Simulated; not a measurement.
# Ni4Al2O10, a composed functional: a self-consistent calculation at fixed positions

Program: an electronic-structure code (development build), plane waves with its own PAW datasets. The cell is a known structure type with other elements put in, at an estimated volume. It was generated, and needn't be a real material.

## Input

Lengths are in Å, energies in eV and positions fractional. Keys for the starting density, mixing and convergence are left out.

```yaml
crystal:
  lattice:
    - [5.44793905, 0.0, 0.0]
    - [1.43203255, 6.10551325, 0.0]
    - [-0.2118057, -1.32597043, 5.10419499]
  atoms:
    - { symbol: Ni, position: [0.7499, 0.5008, 0.3925] }
    - { symbol: Ni, position: [0.2501, 0.4992, 0.6075] }
    - { symbol: Ni, position: [0.2647, 0.1869, 0.0214] }
    - { symbol: Ni, position: [0.7353, 0.8131, 0.9786] }
    - { symbol: Al, position: [0.7518, 0.276, 0.8316] }
    - { symbol: Al, position: [0.2482, 0.724, 0.1684] }
    - { symbol: O, position: [0.032, 0.14, 0.764] }
    - { symbol: O, position: [0.968, 0.86, 0.236] }
    - { symbol: O, position: [0.612, 0.125, 0.942] }
    - { symbol: O, position: [0.388, 0.875, 0.058] }
    - { symbol: O, position: [0.614, 0.333, 0.581] }
    - { symbol: O, position: [0.386, 0.667, 0.419] }
    - { symbol: O, position: [0.253, 0.498, 0.956] }
    - { symbol: O, position: [0.747, 0.502, 0.044] }
    - { symbol: O, position: [0.112, 0.302, 0.353] }
    - { symbol: O, position: [0.888, 0.698, 0.647] }
kpoints:
  mp_grid: { grid: [4, 3, 4], shift: [0.5, 0.5, 0.5] }
magnetization:
  spin_polarized: false
scf:
  occupations: { method: fermi_dirac }
  lower_state_search: "off"
hamiltonian:
  pseudopotentials: { kind: paw }
  xc: { exchange: { b88: 0.64, rpbe: 0.36 }, correlation: lda }
basis:
  ecutwfc: 420
```

## Result

- Free energy: -30371.4113 eV per cell, -1898.2132 eV per atom (its zero depends on the PAW datasets)
- Energy extrapolated to zero smearing: -30371.2209 eV per cell
- Valence electrons: 138
- k-points at the start of the run: 24
- Spin: not polarised

Electrons near each atom are the smooth valence density's integral over a sphere (radii in Å: Ni 1.38, Al 1.40, O 0.95). The spheres may overlap, only waves up to 11 Å⁻¹ are summed, and the values aren't ionic charges.

| Atom | Electrons |
|---|---|
| Ni 1 | 18.30 |
| Ni 2 | 18.30 |
| Ni 3 | 18.28 |
| Ni 4 | 18.28 |
| Al 5 | 7.58 |
| Al 6 | 7.58 |
| O 7 | 5.77 |
| O 8 | 5.77 |
| O 9 | 5.84 |
| O 10 | 5.84 |
| O 11 | 5.83 |
| O 12 | 5.83 |
| O 13 | 5.87 |
| O 14 | 5.87 |
| O 15 | 5.58 |
| O 16 | 5.58 |

Long-wave Fourier components of the smooth valence density, as its integral over the cell times exp(-iG·r), in electrons:

| h k l | d, Å | Re | Im |
|---|---|---|---|
| 0 1 0 | 5.909 | -25.9 | 0.00 |
| 1 0 0 | 5.303 | -0.64 | 0.00 |
| 0 0 1 | 5.104 | 13.8 | 0.00 |
| 1 1 0 | 4.482 | -21.6 | 0.00 |
| 0 1 -1 | 4.457 | 33.5 | 0.00 |
| 1 0 1 | 3.713 | -0.14 | 0.00 |
| 1 1 -1 | 3.704 | -7.81 | 0.00 |
| 1 0 -1 | 3.643 | -13.8 | 0.00 |
| 1 -1 0 | 3.567 | 23.7 | 0.00 |
| 0 1 1 | 3.457 | 41.3 | 0.00 |
| 1 -1 1 | 3.180 | -0.54 | 0.00 |
| 1 1 1 | 3.109 | -48.9 | 0.00 |
| 0 2 0 | 2.955 | 2.92 | 0.00 |
| 0 2 -1 | 2.892 | -32.1 | 0.00 |

This state isn't known to be the ground state.
